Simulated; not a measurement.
# Pd6Fe2, PBE: a self-consistent calculation at fixed positions

Program: an electronic-structure code (development build), plane waves with its own PAW datasets. The cell is a known structure type with other elements put in, then strained and with its atoms displaced. It was generated, and needn't be a real material.

## Input

Lengths are in Å, energies in eV and positions fractional. Keys for the starting density, mixing and convergence are left out.

```yaml
crystal:
  lattice:
    - [-0.024715, 3.508269, 0.050671]
    - [3.390645, -0.024715, 0.053232]
    - [1.55449, 1.619481, -8.42252]
  atoms:
    - { symbol: Pd, position: [0.001531, 0.011406, 0.996888] }
    - { symbol: Fe, position: [0.176076, 0.175501, 0.625921] }
    - { symbol: Fe, position: [0.828984, 0.823033, 0.371311] }
    - { symbol: Pd, position: [0.593078, 0.104276, 0.823284] }
    - { symbol: Pd, position: [0.085869, 0.587593, 0.824059] }
    - { symbol: Pd, position: [0.420684, 0.922558, 0.176919] }
    - { symbol: Pd, position: [0.919332, 0.391302, 0.181609] }
    - { symbol: Pd, position: [0.503124, 0.50447, 0.998988] }
kpoints:
  mp_grid: { grid: [5, 5, 2], shift: [0.0, 0.0, 0.0] }
magnetization:
  spin_polarized: false
scf:
  occupations: { method: fermi_dirac }
  lower_state_search: "off"
hamiltonian:
  pseudopotentials: { kind: paw }
  xc: pbe
basis:
  ecutwfc: 420
```

## Result

- Free energy: -50773.7525 eV per cell, -6346.7191 eV per atom (its zero depends on the PAW datasets)
- Energy extrapolated to zero smearing: -50773.4697 eV per cell
- Valence electrons: 140
- k-points at the start of the run: 26
- Spin: not polarised

Electrons near each atom are the smooth valence density's integral over a sphere (radii in Å: Pd 1.40, Fe 1.40). The spheres may overlap, only waves up to 11 Å⁻¹ are summed, and the values aren't ionic charges.

| Atom | Electrons |
|---|---|
| Pd 1 | 19.62 |
| Fe 2 | 15.64 |
| Fe 3 | 15.74 |
| Pd 4 | 18.86 |
| Pd 5 | 18.89 |
| Pd 6 | 18.78 |
| Pd 7 | 18.76 |
| Pd 8 | 19.59 |

Long-wave Fourier components of the smooth valence density, as the integral over the cell of the density times exp(-iG·r), in electrons:

| h k l | d, Å | Re | Im |
|---|---|---|---|
| 0 0 1 | 8.469 | 42.3 | -0.02 |
| 0 0 2 | 4.234 | -7.48 | 1.38 |
| 1 0 0 | 3.454 | 11.6 | 0.54 |
| 1 0 1 | 3.414 | 7.24 | 0.47 |
| 0 1 0 | 3.343 | 11.4 | -3.64 |
| 0 1 1 | 3.304 | 7.45 | -3.16 |
| 1 0 -1 | 3.019 | -21.8 | 0.41 |
| 0 1 -1 | 2.947 | -20.2 | -0.03 |
| 1 0 2 | 2.941 | -21.3 | 0.46 |
| 0 1 2 | 2.867 | -20.6 | -0.45 |
| 0 0 3 | 2.823 | -4.61 | 2.49 |
| 1 0 -2 | 2.473 | 17.4 | -1.86 |
| 1 -1 0 | 2.455 | 0.98 | 1.08 |
| 0 1 -2 | 2.434 | 17.7 | 2.47 |

This state isn't known to be the ground state. Spin polarisation was switched off, and a magnetic state may lie much lower.
